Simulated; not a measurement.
# Mg2Sb2Sr, PBE: a self-consistent calculation at fixed positions

Program: an electronic-structure code (development build), plane waves with its own PAW datasets. The cell is strained, with displaced atoms. It was generated, and needn't be a real material.

## Input

Lengths are in Å, energies in eV and positions fractional. Keys for the starting density, mixing and convergence are left out.

```yaml
crystal:
  lattice:
    - [4.762815, -0.004063, -0.173579]
    - [-2.384926, 4.011322, 0.067456]
    - [-0.289176, -0.037192, 7.925439]
  atoms:
    - { symbol: Mg, position: [0.337943, 0.674056, 0.626161] }
    - { symbol: Mg, position: [0.664529, 0.328781, 0.372196] }
    - { symbol: Sb, position: [0.33568, 0.660953, 0.250844] }
    - { symbol: Sb, position: [0.659377, 0.330813, 0.744972] }
    - { symbol: Sr, position: [0.989787, 0.99099, 0.989933] }
kpoints:
  mp_grid: { grid: [5, 5, 3], shift: [0.0, 0.0, 0.0] }
magnetization:
  spin_polarized: false
scf:
  occupations: { method: fermi_dirac }
  lower_state_search: "off"
hamiltonian:
  pseudopotentials: { kind: paw }
  xc: pbe
basis:
  ecutwfc: 420
```

## Result

- Free energy: -20364.4804 eV per cell, -4072.8961 eV per atom (its zero depends on the PAW datasets)
- Energy extrapolated to zero smearing: -20364.4799 eV per cell
- Valence electrons: 60
- k-points at the start of the run: 38
- Spin: not polarised

Electrons near each atom are the smooth valence density's integral over a sphere (radii in Å: Mg 1.40, Sb 1.40, Sr 1.40). The spheres may overlap, only waves up to 11 Å⁻¹ are summed, and the values aren't ionic charges.

| Atom | Electrons |
|---|---|
| Mg 1 | 8.88 |
| Mg 2 | 8.87 |
| Sb 3 | 13.25 |
| Sb 4 | 13.28 |
| Sr 5 | 8.01 |

Long-wave Fourier components of the smooth valence density, as its integral over the cell times exp(-iG·r), in electrons:

| h k l | d, Å | Re | Im |
|---|---|---|---|
| 0 0 1 | 7.909 | -4.89 | 0.45 |
| 1 -1 0 | 4.093 | -12.4 | 0.14 |
| 1 0 0 | 4.085 | -13.8 | 0.28 |
| 0 1 0 | 4.009 | -12.5 | 0.12 |
| 0 0 2 | 3.955 | -16.2 | 0.20 |
| 1 0 -1 | 3.734 | 20.0 | 0.10 |
| 1 -1 -1 | 3.724 | 2.26 | 0.05 |
| 0 1 -1 | 3.590 | 2.67 | -0.46 |
| 0 1 1 | 3.562 | 18.5 | 1.36 |
| 1 -1 1 | 3.552 | 19.8 | 0.41 |
| 1 0 1 | 3.533 | 3.12 | 0.17 |
| 1 0 -2 | 2.942 | 25.3 | -0.61 |
| 1 -1 -2 | 2.930 | 1.33 | -0.74 |
| 0 1 -2 | 2.829 | 1.41 | -0.07 |

This state isn't known to be the ground state.
